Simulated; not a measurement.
# B2La2N2Ru2, PBE: a self-consistent calculation at fixed positions

Program: an electronic-structure code (development build), plane waves with its own PAW datasets. The cell is a known structure type with other elements put in, then strained and with its atoms displaced. It was generated, and needn't be a real material.

## Input

Lengths are in Å, energies in eV and positions fractional. Keys for the starting density, mixing and convergence are left out.

```yaml
crystal:
  lattice:
    - [3.820899, 0.009896, -0.01666]
    - [0.009896, 3.80481, 0.027634]
    - [-0.034124, 0.056602, 7.62798]
  atoms:
    - { symbol: B, position: [0.754908, 0.751581, 0.440673] }
    - { symbol: B, position: [0.278962, 0.254731, 0.557789] }
    - { symbol: La, position: [0.272168, 0.231508, 0.165018] }
    - { symbol: La, position: [0.745599, 0.734701, 0.815628] }
    - { symbol: "N", position: [0.727466, 0.748451, 0.173657] }
    - { symbol: "N", position: [0.27478, 0.283751, 0.809634] }
    - { symbol: Ru, position: [0.738962, 0.254486, 0.508084] }
    - { symbol: Ru, position: [0.253077, 0.749122, 0.496109] }
kpoints:
  mp_grid: { grid: [5, 5, 3], shift: [0.5, 0.0, 0.0] }
magnetization:
  spin_polarized: false
scf:
  occupations: { method: fermi_dirac, width: 0.015 }
  lower_state_search: "off"
hamiltonian:
  pseudopotentials: { kind: paw }
  xc: pbe
total_charge: 1
basis:
  ecutwfc: 420
```

## Result

- Free energy: -25353.1532 eV per cell, -3169.1441 eV per atom (its zero depends on the PAW datasets)
- Energy extrapolated to zero smearing: -25353.1498 eV per cell
- Valence electrons: 69
- k-points at the start of the run: 38
- Spin: not polarised

Electrons near each atom are the smooth valence density's integral over a sphere (radii in Å: B 1.15, La 1.40, N 1.02, Ru 1.40). The spheres may overlap, only waves up to 11 Å⁻¹ are summed, and the values aren't ionic charges.

| Atom | Electrons |
|---|---|
| B 1 | 3.70 |
| B 2 | 3.94 |
| La 3 | 8.17 |
| La 4 | 8.24 |
| N 5 | 4.58 |
| N 6 | 4.61 |
| Ru 7 | 16.13 |
| Ru 8 | 16.09 |

Long-wave Fourier components of the smooth valence density, as its integral over the cell times exp(-iG·r), in electrons:

| h k l | d, Å | Re | Im |
|---|---|---|---|
| 0 0 1 | 7.627 | -22.1 | 1.07 |
| 1 0 0 | 3.821 | -3.49 | 0.09 |
| 0 0 2 | 3.814 | 14.0 | -1.96 |
| 0 1 0 | 3.804 | -1.20 | 0.14 |
| 1 0 -1 | 3.428 | 1.95 | -0.37 |
| 0 1 1 | 3.425 | 0.16 | -1.81 |
| 1 0 1 | 3.404 | -1.25 | 0.11 |
| 0 1 -1 | 3.385 | 0.11 | 1.53 |
| 0 1 2 | 2.713 | -3.26 | -1.15 |
| 1 0 -2 | 2.711 | 0.75 | -0.82 |
| 1 1 0 | 2.703 | 2.52 | 0.89 |
| 1 -1 0 | 2.689 | -2.38 | -1.34 |
| 1 0 2 | 2.687 | -0.82 | 0.35 |
| 0 1 -2 | 2.674 | 3.48 | 0.76 |

This state isn't known to be the ground state.
